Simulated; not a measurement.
# Ho2, PBE: a self-consistent calculation at fixed positions

Program: an electronic-structure code (development build), plane waves with its own PAW datasets. The system is an isolated atom, molecule or cluster in a periodic box.

## Input

Lengths are in Å, energies in eV and positions fractional. Keys for the starting density, mixing and convergence are left out.

```yaml
crystal:
  lattice:
    - [9.593321, 0.0, 0.0]
    - [0.0, 12.54518, 0.0]
    - [0.0, 0.0, 9.52799]
  atoms:
    - { symbol: Ho, position: [0.66131, 0.577604, 0.717491] }
    - { symbol: Ho, position: [0.579845, 0.874081, 0.83247] }
kpoints:
  mp_grid: { grid: [1, 1, 1], shift: [0.0, 0.0, 0.0] }
magnetization:
  spin_polarized: false
scf:
  occupations: { method: fermi_dirac }
  lower_state_search: "off"
hamiltonian:
  pseudopotentials: { kind: paw }
  xc: pbe
basis:
  ecutwfc: 420
```

## Result

- Free energy: -22630.3712 eV per cell, -11315.1856 eV per atom (its zero depends on the PAW datasets)
- Energy extrapolated to zero smearing: -22629.6356 eV per cell
- Valence electrons: 42
- k-points at the start of the run: 1
- Spin: not polarised

Electrons near each atom are the smooth valence density's integral over a sphere (radii in Å: Ho 1.40). The spheres may overlap, only waves up to 11 Å⁻¹ are summed, and the values aren't ionic charges.

| Atom | Electrons |
|---|---|
| Ho 1 | 18.84 |
| Ho 2 | 18.84 |

Long-wave Fourier components of the smooth valence density, as its integral over the cell times exp(-iG·r), in electrons:

| h k l | d, Å | Re | Im |
|---|---|---|---|
| 0 1 0 | 12.545 | -3.65 | 23.9 |
| 1 0 0 | 9.593 | -27.8 | 26.3 |
| 0 0 1 | 9.528 | 5.77 | 36.5 |
| 1 1 0 | 7.620 | -17.0 | -24.6 |
| 1 -1 0 | 7.620 | 11.3 | 8.80 |
| 0 1 1 | 7.588 | -10.5 | 0.05 |
| 0 1 -1 | 7.588 | 30.7 | 9.79 |
| 1 0 1 | 6.760 | -29.5 | -22.7 |
| 1 0 -1 | 6.760 | 17.3 | 25.2 |
| 0 2 0 | 6.273 | 10.1 | 3.16 |
| 1 1 1 | 5.951 | 13.4 | -12.8 |
| 1 1 -1 | 5.951 | -31.2 | 15.0 |
| 1 -1 1 | 5.951 | -11.9 | 21.6 |
| 1 -1 -1 | 5.951 | 0.64 | -0.60 |

This state isn't known to be the ground state.
